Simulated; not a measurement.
# YV2O8K3, r2SCAN: a self-consistent calculation at fixed positions

Program: an electronic-structure code (development build), plane waves with its own PAW datasets. The cell is strained, with displaced atoms. It was generated, and needn't be a real material.

## Input

Lengths are in Å, energies in eV and positions fractional. Keys for the starting density, mixing and convergence are left out.

```yaml
crystal:
  lattice:
    - [6.172907, 0.002951, -0.106618]
    - [-3.083898, 5.245642, -0.196913]
    - [-0.138131, -0.374332, 7.852728]
  atoms:
    - { symbol: "Y", position: [0.990677, 0.006983, 0.504778] }
    - { symbol: V, position: [0.679032, 0.347192, 0.754705] }
    - { symbol: V, position: [0.345001, 0.668408, 0.250437] }
    - { symbol: O, position: [0.663821, 0.365556, 0.965446] }
    - { symbol: O, position: [0.324867, 0.643798, 0.03061] }
    - { symbol: O, position: [0.328309, 0.188446, 0.686375] }
    - { symbol: O, position: [0.838882, 0.172111, 0.658686] }
    - { symbol: O, position: [0.8212, 0.653705, 0.652476] }
    - { symbol: O, position: [0.178349, 0.354831, 0.336807] }
    - { symbol: O, position: [0.159622, 0.829141, 0.346744] }
    - { symbol: O, position: [0.676627, 0.849105, 0.329775] }
    - { symbol: K, position: [0.667301, 0.32364, 0.29474] }
    - { symbol: K, position: [0.336888, 0.677433, 0.717543] }
    - { symbol: K, position: [0.00956, 0.9859, 0.00982] }
kpoints:
  mp_grid: { grid: [4, 4, 3], shift: [0.0, 0.5, 0.5] }
magnetization:
  spin_polarized: false
scf:
  occupations: { method: fermi_dirac }
  lower_state_search: "off"
hamiltonian:
  pseudopotentials: { kind: paw }
  xc: r2scan
basis:
  ecutwfc: 500
```

## Result

- Free energy: -18885.1786 eV per cell, -1348.9413 eV per atom (its zero depends on the PAW datasets)
- Energy extrapolated to zero smearing: -18885.1786 eV per cell
- Valence electrons: 112
- k-points at the start of the run: 24
- Spin: not polarised

Electrons near each atom are the smooth valence density's integral over a sphere (radii in Å: Y 1.40, V 1.40, O 0.95, K 1.40). The spheres may overlap, only waves up to 11 Å⁻¹ are summed, and the values aren't ionic charges.

| Atom | Electrons |
|---|---|
| Y 1 | 9.21 |
| V 2 | 13.49 |
| V 3 | 13.41 |
| O 4 | 5.69 |
| O 5 | 5.65 |
| O 6 | 5.64 |
| O 7 | 5.69 |
| O 8 | 5.64 |
| O 9 | 5.64 |
| O 10 | 5.61 |
| O 11 | 5.72 |
| K 12 | 7.83 |
| K 13 | 7.84 |
| K 14 | 7.78 |

Long-wave Fourier components of the smooth valence density, as its integral over the cell times exp(-iG·r), in electrons:

| h k l | d, Å | Re | Im |
|---|---|---|---|
| 0 0 1 | 7.822 | -11.7 | 0.24 |
| 1 -1 0 | 5.318 | -0.71 | 0.58 |
| 1 0 0 | 5.311 | -2.31 | 0.80 |
| 0 1 0 | 5.229 | -5.62 | 0.59 |
| 1 0 -1 | 4.563 | 7.38 | -2.29 |
| 0 1 -1 | 4.552 | -24.6 | 2.42 |
| 1 -1 1 | 4.436 | 11.8 | -1.61 |
| 1 -1 -1 | 4.361 | -22.4 | -2.59 |
| 1 0 1 | 4.242 | -23.1 | -1.38 |
| 0 1 1 | 4.168 | 8.25 | -1.04 |
| 0 0 2 | 3.911 | -22.0 | 1.01 |
| 0 1 -2 | 3.286 | 15.9 | 2.11 |
| 1 0 -2 | 3.274 | 18.7 | 2.31 |
| 1 -1 2 | 3.179 | 19.2 | -3.55 |

This state isn't known to be the ground state.
